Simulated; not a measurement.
# Ba2Sb4, a composed functional: a self-consistent calculation at fixed positions

Program: an electronic-structure code (development build), plane waves with its own PAW datasets. The cell is strained, with displaced atoms. It was generated, and needn't be a real material.

## Input

Lengths are in Å, energies in eV and positions fractional. Keys for the starting density, mixing and convergence are left out.

```yaml
crystal:
  lattice:
    - [5.289769, 0.051073, -0.142334]
    - [0.042983, 4.446723, -0.019654]
    - [-2.184439, -0.060321, 9.68982]
  atoms:
    - { symbol: Ba, position: [0.419994, 0.262207, 0.283532] }
    - { symbol: Ba, position: [0.576643, 0.758664, 0.71111] }
    - { symbol: Sb, position: [0.833302, 0.253604, 0.024269] }
    - { symbol: Sb, position: [0.176837, 0.74986, 0.971845] }
    - { symbol: Sb, position: [0.036553, 0.247418, 0.606321] }
    - { symbol: Sb, position: [0.980005, 0.738949, 0.399651] }
kpoints:
  mp_grid: { grid: [4, 4, 2], shift: [0.5, 0.0, 0.5] }
magnetization:
  spin_polarized: false
scf:
  occupations: { method: cold, width: 0.012 }
  lower_state_search: "off"
hamiltonian:
  pseudopotentials: { kind: paw }
  xc:
    exchange: { pbe: { weight: 1.0, kappa: 1.178, mu: 0.121 } }
    correlation: pbe
basis:
  ecutwfc: 420
```

## Result

- Free energy: -37298.3650 eV per cell, -6216.3942 eV per atom (its zero depends on the PAW datasets)
- Energy extrapolated to zero smearing: -37298.3650 eV per cell
- Valence electrons: 80
- k-points at the start of the run: 16
- Spin: not polarised

Electrons near each atom are the smooth valence density's integral over a sphere (radii in Å: Ba 1.40, Sb 1.40). The spheres may overlap, only waves up to 11 Å⁻¹ are summed, and the values aren't ionic charges.

| Atom | Electrons |
|---|---|
| Ba 1 | 7.35 |
| Ba 2 | 7.35 |
| Sb 3 | 12.99 |
| Sb 4 | 12.99 |
| Sb 5 | 13.04 |
| Sb 6 | 13.05 |

Long-wave Fourier components of the smooth valence density, as the integral over the cell of the density times exp(-iG·r), in electrons:

| h k l | d, Å | Re | Im |
|---|---|---|---|
| 0 0 1 | 9.627 | 1.42 | 0.70 |
| 1 0 0 | 5.128 | 24.0 | -1.74 |
| 1 0 -1 | 5.074 | -5.28 | 0.34 |
| 0 0 2 | 4.814 | 17.6 | -0.08 |
| 0 1 0 | 4.446 | -1.02 | -0.01 |
| 1 0 1 | 4.125 | -4.22 | 0.70 |
| 0 1 -1 | 4.049 | 0.69 | -1.73 |
| 1 0 -2 | 4.040 | 19.1 | -0.48 |
| 0 1 1 | 4.024 | -0.19 | 0.81 |
| 1 1 0 | 3.388 | 9.32 | -0.48 |
| 1 1 -1 | 3.379 | 3.76 | -0.65 |
| 1 -1 0 | 3.332 | -10.4 | 0.38 |
| 1 -1 -1 | 3.310 | -3.21 | 0.27 |
| 0 1 -2 | 3.279 | 20.8 | 1.61 |

This state isn't known to be the ground state.
